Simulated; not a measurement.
# Fe2Al4O8, LDA: a self-consistent calculation at fixed positions

Program: an electronic-structure code (development build), plane waves with its own PAW datasets. The cell is a slab in vacuum. It was generated, and needn't be a real material.

## Input

Lengths are in Å, energies in eV and positions fractional. Keys for the starting density, mixing and convergence are left out.

```yaml
crystal:
  lattice:
    - [8.564238, 0.0, 0.0]
    - [0.126284, 5.837166, 0.0]
    - [0.0, 0.0, 18.88943665]
  atoms:
    - { symbol: Fe, position: [0.535732, 0.655924, 0.54088683] }
    - { symbol: Fe, position: [0.288294, 0.168607, 0.54703675] }
    - { symbol: Al, position: [0.918735, 0.429995, 0.54831923] }
    - { symbol: Al, position: [0.637074, 0.109551, 0.45481481] }
    - { symbol: Al, position: [0.905927, 0.88618, 0.53582823] }
    - { symbol: Al, position: [0.148825, 0.618438, 0.47064662] }
    - { symbol: O, position: [0.658822, 0.914094, 0.54303824] }
    - { symbol: O, position: [0.891002, 0.618221, 0.46299184] }
    - { symbol: O, position: [0.63998, 0.367154, 0.53672948] }
    - { symbol: O, position: [0.409543, 0.148609, 0.44998695] }
    - { symbol: O, position: [0.378729, 0.653833, 0.45365605] }
    - { symbol: O, position: [0.146029, 0.852491, 0.55001305] }
    - { symbol: O, position: [0.877721, 0.136006, 0.47797981] }
    - { symbol: O, position: [0.142967, 0.407871, 0.53479489] }
kpoints:
  mp_grid: { grid: [2, 3, 1], shift: [0.0, 0.0, 0.0] }
magnetization:
  spin_polarized: false
scf:
  occupations: { method: gaussian, width: 0.1882 }
  lower_state_search: "off"
hamiltonian:
  pseudopotentials: { kind: paw }
  xc: lda
efield:
  axis: 3
  dipole_correction: true
  amplitude: 0.031
basis:
  ecutwfc: 420
```

## Result

- Free energy: -15322.2827 eV per cell, -1094.4488 eV per atom (its zero depends on the PAW datasets)
- Energy extrapolated to zero smearing: -15322.0516 eV per cell
- Valence electrons: 92
- k-points at the start of the run: 4
- Spin: not polarised

Electrons near each atom are the smooth valence density's integral over a sphere (radii in Å: Fe 1.40, Al 1.40, O 0.95). The spheres may overlap, only waves up to 11 Å⁻¹ are summed, and the values aren't ionic charges.

| Atom | Electrons |
|---|---|
| Fe 1 | 15.67 |
| Fe 2 | 15.32 |
| Al 3 | 2.30 |
| Al 4 | 2.11 |
| Al 5 | 2.57 |
| Al 6 | 2.81 |
| O 7 | 5.58 |
| O 8 | 5.54 |
| O 9 | 5.47 |
| O 10 | 5.42 |
| O 11 | 5.40 |
| O 12 | 5.50 |
| O 13 | 5.61 |
| O 14 | 5.75 |

Long-wave Fourier components of the smooth valence density, as its integral over the cell times exp(-iG·r), in electrons:

| h k l | d, Å | Re | Im |
|---|---|---|---|
| 0 0 1 | 18.889 | -87.6 | 9.09 |
| 0 0 2 | 9.445 | 75.5 | -16.9 |
| 1 0 0 | 8.562 | -14.7 | -8.31 |
| 1 0 1 | 7.798 | 16.1 | 5.35 |
| 1 0 -1 | 7.798 | 11.7 | 9.94 |
| 1 0 2 | 6.343 | -15.9 | -1.12 |
| 1 0 -2 | 6.343 | -7.34 | -10.4 |
| 0 0 3 | 6.296 | -58.0 | 22.4 |
| 0 1 0 | 5.837 | -1.88 | -0.20 |
| 0 1 1 | 5.577 | 2.05 | 0.71 |
| 0 1 -1 | 5.577 | 1.84 | -0.21 |
| 1 0 3 | 5.073 | 14.1 | -4.04 |
| 1 0 -3 | 5.073 | 2.23 | 9.88 |
| 0 1 2 | 4.965 | -2.36 | -1.22 |

This state isn't known to be the ground state.
